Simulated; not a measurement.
# TbB2Os2, r2SCAN: a self-consistent calculation at fixed positions

Program: an electronic-structure code (development build), plane waves with its own PAW datasets. The cell is a known structure type with other elements put in, at an estimated volume. It was generated, and needn't be a real material.

## Input

Lengths are in Å, energies in eV and positions fractional. Keys for the starting density, mixing and convergence are left out.

```yaml
crystal:
  lattice:
    - [0.0, 3.793342, 0.0]
    - [3.793342, 0.0, 0.0]
    - [1.896671, 1.896671, -4.505721]
  atoms:
    - { symbol: Tb, position: [0.0, 0.0, 0.0] }
    - { symbol: B, position: [0.3697, 0.3697, 0.2606] }
    - { symbol: B, position: [0.6303, 0.6303, 0.7394] }
    - { symbol: Os, position: [0.75, 0.25, 0.5] }
    - { symbol: Os, position: [0.25, 0.75, 0.5] }
kpoints:
  mp_grid: { grid: [5, 5, 4], shift: [0.0, 0.0, 0.5] }
magnetization:
  spin_polarized: false
scf:
  occupations: { method: gaussian, width: 0.0124 }
  lower_state_search: "off"
hamiltonian:
  pseudopotentials: { kind: paw }
  xc: r2scan
basis:
  ecutwfc: 500
```

## Result

- Free energy: -33061.1830 eV per cell, -6612.2366 eV per atom (its zero depends on the PAW datasets)
- Energy extrapolated to zero smearing: -33061.1827 eV per cell
- Valence electrons: 57
- k-points at the start of the run: 30
- Spin: not polarised

Electrons near each atom are the smooth valence density's integral over a sphere (radii in Å: Tb 1.40, B 1.15, Os 1.40). The spheres may overlap, only waves up to 11 Å⁻¹ are summed, and the values aren't ionic charges.

| Atom | Electrons |
|---|---|
| Tb 1 | 17.01 |
| B 2 | 3.12 |
| B 3 | 3.12 |
| Os 4 | 15.45 |
| Os 5 | 15.45 |

Long-wave Fourier components of the smooth valence density, as its integral over the cell times exp(-iG·r), in electrons:

| h k l | d, Å | Re | Im |
|---|---|---|---|
| 0 0 1 | 4.506 | -10.1 | 0.00 |
| 0 1 0 | 3.496 | 10.6 | 0.00 |
| 0 1 1 | 3.496 | 10.6 | 0.00 |
| 1 0 0 | 3.496 | 10.6 | 0.00 |
| 1 0 1 | 3.496 | 10.6 | 0.00 |
| 1 1 1 | 2.682 | -3.23 | 0.00 |
| 1 -1 0 | 2.682 | -3.26 | 0.00 |
| 0 1 2 | 2.355 | 10.6 | 0.00 |
| 0 1 -1 | 2.355 | 10.6 | 0.00 |
| 1 0 2 | 2.355 | 10.6 | 0.00 |
| 1 0 -1 | 2.355 | 10.6 | 0.00 |
| 1 1 0 | 2.305 | 21.9 | 0.00 |
| 1 1 2 | 2.305 | 21.9 | 0.00 |
| 1 -1 1 | 2.305 | 21.9 | 0.00 |

This state isn't known to be the ground state.
